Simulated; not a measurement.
# AlAs, r2SCAN: a self-consistent calculation at fixed positions

Program: an electronic-structure code (development build), plane waves with its own PAW datasets. The cell is a known structure type with other elements put in, then strained and with its atoms displaced. It was generated, and needn't be a real material.

## Input

Lengths are in Å, energies in eV and positions fractional. Keys for the starting density, mixing and convergence are left out.

```yaml
crystal:
  lattice:
    - [0.024725, 2.692317, 2.714593]
    - [2.797639, 0.018389, 2.720928]
    - [2.713049, 2.614063, 0.10298]
  atoms:
    - { symbol: Al, position: [0.50763, 0.500491, 0.497013] }
    - { symbol: As, position: [0.004532, 0.990061, 0.003597] }
kpoints:
  mp_grid: { grid: [6, 6, 6], shift: [0.0, 0.0, 0.0] }
magnetization:
  spin_polarized: false
scf:
  occupations: { method: gaussian, width: 0.0168 }
  lower_state_search: "off"
hamiltonian:
  pseudopotentials: { kind: paw }
  xc: r2scan
basis:
  ecutwfc: 500
```

## Result

- Free energy: -5405.4455 eV per cell, -2702.7228 eV per atom (its zero depends on the PAW datasets)
- Energy extrapolated to zero smearing: -5405.4455 eV per cell
- Valence electrons: 18
- k-points at the start of the run: 112
- Spin: not polarised

Electrons near each atom are the smooth valence density's integral over a sphere (radii in Å: Al 1.40, As 1.40). The spheres may overlap, only waves up to 11 Å⁻¹ are summed, and the values aren't ionic charges.

| Atom | Electrons |
|---|---|
| Al 1 | 1.93 |
| As 2 | 14.21 |

Long-wave Fourier components of the smooth valence density, as the integral over the cell of the density times exp(-iG·r), in electrons:

| h k l | d, Å | Re | Im |
|---|---|---|---|
| 1 1 1 | 3.154 | 9.90 | 0.14 |
| 0 1 0 | 3.123 | 9.83 | 0.66 |
| 1 0 0 | 3.117 | 9.84 | -0.27 |
| 0 0 1 | 2.996 | 9.66 | -0.24 |
| 0 1 1 | 2.741 | 9.70 | 0.38 |
| 1 1 0 | 2.663 | 9.43 | 0.30 |
| 1 0 1 | 2.642 | 9.34 | -0.47 |
| 1 2 1 | 1.950 | 6.74 | 0.51 |
| 1 -1 0 | 1.925 | 6.63 | -0.61 |
| 2 1 1 | 1.911 | 6.57 | -0.10 |
| 1 1 2 | 1.880 | 6.51 | -0.07 |
| 1 0 -1 | 1.872 | 6.50 | -0.03 |
| 0 1 -1 | 1.842 | 6.32 | 0.55 |
| 0 2 1 | 1.667 | 5.89 | 0.60 |

This state isn't known to be the ground state.
